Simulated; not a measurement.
# Si2ErRh2, PBE: a self-consistent calculation at fixed positions

Program: an electronic-structure code (development build), plane waves with its own PAW datasets. The cell is a known structure type with other elements put in, then strained and with its atoms displaced. It was generated, and needn't be a real material.

## Input

Lengths are in Å, energies in eV and positions fractional. Keys for the starting density, mixing and convergence are left out.

```yaml
crystal:
  lattice:
    - [-0.007039, 4.152875, 0.008171]
    - [4.189594, -0.007039, 0.012738]
    - [2.075864, 2.06303, -5.035913]
  atoms:
    - { symbol: Si, position: [0.364868, 0.409622, 0.222806] }
    - { symbol: Si, position: [0.562991, 0.651012, 0.736467] }
    - { symbol: Er, position: [0.018841, 0.050397, 0.991583] }
    - { symbol: Rh, position: [0.815401, 0.231836, 0.481218] }
    - { symbol: Rh, position: [0.237058, 0.734464, 0.485886] }
kpoints:
  mp_grid: { grid: [5, 5, 4], shift: [0.5, 0.0, 0.0] }
magnetization:
  spin_polarized: false
scf:
  occupations: { method: fermi_dirac }
  lower_state_search: "off"
hamiltonian:
  pseudopotentials: { kind: paw }
  xc: pbe
basis:
  ecutwfc: 420
```

## Result

- Free energy: -26167.5427 eV per cell, -5233.5085 eV per atom (its zero depends on the PAW datasets)
- Energy extrapolated to zero smearing: -26167.2428 eV per cell
- Valence electrons: 64
- k-points at the start of the run: 51
- Spin: not polarised

Electrons near each atom are the smooth valence density's integral over a sphere (radii in Å: Si 1.40, Er 1.40, Rh 1.40). The spheres may overlap, only waves up to 11 Å⁻¹ are summed, and the values aren't ionic charges.

| Atom | Electrons |
|---|---|
| Si 1 | 3.85 |
| Si 2 | 3.74 |
| Er 3 | 19.97 |
| Rh 4 | 16.50 |
| Rh 5 | 16.49 |

Long-wave Fourier components of the smooth valence density, as the integral over the cell of the density times exp(-iG·r), in electrons:

| h k l | d, Å | Re | Im |
|---|---|---|---|
| 0 0 1 | 5.046 | -9.77 | -1.94 |
| 0 1 0 | 3.878 | 13.4 | -4.71 |
| 0 1 1 | 3.861 | 12.9 | -4.33 |
| 1 0 0 | 3.846 | 19.8 | -3.70 |
| 1 0 1 | 3.835 | 8.66 | -1.54 |
| 1 -1 0 | 2.954 | -3.77 | 9.27 |
| 1 1 1 | 2.944 | -5.28 | -5.92 |
| 0 1 -1 | 2.631 | 13.3 | -5.08 |
| 1 0 -1 | 2.619 | 9.03 | -0.86 |
| 0 1 2 | 2.615 | 14.5 | -2.51 |
| 1 0 2 | 2.609 | 18.0 | 0.46 |
| 1 -1 1 | 2.551 | 30.0 | 0.12 |
| 1 1 0 | 2.551 | 29.7 | -6.51 |
| 1 -1 -1 | 2.548 | 29.3 | -4.59 |

This state isn't known to be the ground state. Spin polarisation was switched off, and a magnetic state may lie much lower.
